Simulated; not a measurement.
# Sb2Ag2La2, a composed functional: a self-consistent calculation at fixed positions

Program: an electronic-structure code (development build), plane waves with its own PAW datasets. The cell is a known structure type with other elements put in, then strained and with its atoms displaced. It was generated, and needn't be a real material.

## Input

Lengths are in Å, energies in eV and positions fractional. Keys for the starting density, mixing and convergence are left out.

```yaml
crystal:
  lattice:
    - [2.376444, 4.082888, -0.192723]
    - [-2.372774, 4.080769, -0.157958]
    - [-0.060223, -0.350726, 7.978818]
  atoms:
    - { symbol: Sb, position: [0.327378, 0.350802, 0.449478] }
    - { symbol: Sb, position: [0.658135, 0.657561, 0.951687] }
    - { symbol: Ag, position: [0.348662, 0.333463, 0.991702] }
    - { symbol: Ag, position: [0.676229, 0.64257, 0.495822] }
    - { symbol: La, position: [0.001955, 0.019833, 0.241294] }
    - { symbol: La, position: [0.007135, 0.975572, 0.737144] }
kpoints:
  mp_grid: { grid: [5, 5, 3], shift: [0.0, 0.5, 0.0] }
magnetization:
  spin_polarized: false
scf:
  occupations: { method: fermi_dirac }
  lower_state_search: "off"
hamiltonian:
  pseudopotentials: { kind: paw }
  xc: { exchange: { pbe: 0.81, b88: 0.19 }, correlation: pbe }
basis:
  ecutwfc: 420
```

## Result

- Free energy: -40678.1927 eV per cell, -6779.6988 eV per atom (its zero depends on the PAW datasets)
- Energy extrapolated to zero smearing: -40678.1107 eV per cell
- Valence electrons: 90
- k-points at the start of the run: 38
- Spin: not polarised

Electrons near each atom are the smooth valence density's integral over a sphere (radii in Å: Sb 1.40, Ag 1.40, La 1.40). The spheres may overlap, only waves up to 11 Å⁻¹ are summed, and the values aren't ionic charges.

| Atom | Electrons |
|---|---|
| Sb 1 | 13.30 |
| Sb 2 | 13.27 |
| Ag 3 | 18.18 |
| Ag 4 | 18.20 |
| La 5 | 8.24 |
| La 6 | 8.24 |

Long-wave Fourier components of the smooth valence density, as its integral over the cell times exp(-iG·r), in electrons:

| h k l | d, Å | Re | Im |
|---|---|---|---|
| 0 0 1 | 7.956 | -0.20 | 0.27 |
| 0 1 0 | 4.102 | -17.5 | -0.78 |
| 1 0 0 | 4.102 | -14.5 | 0.34 |
| 1 1 0 | 4.070 | -9.73 | -0.33 |
| 0 0 2 | 3.978 | 35.6 | 13.4 |
| 1 1 -1 | 3.758 | -3.15 | 8.03 |
| 1 0 -1 | 3.733 | 1.49 | -7.00 |
| 0 1 -1 | 3.693 | 7.82 | -7.50 |
| 0 1 1 | 3.601 | -3.62 | -7.37 |
| 1 0 1 | 3.565 | -7.03 | -7.85 |
| 1 1 1 | 3.502 | 3.58 | 7.98 |
| 1 1 -2 | 2.977 | -23.4 | 6.03 |
| 1 0 -2 | 2.940 | -28.3 | 8.26 |
| 0 1 -2 | 2.901 | -29.7 | 6.96 |

This state isn't known to be the ground state.
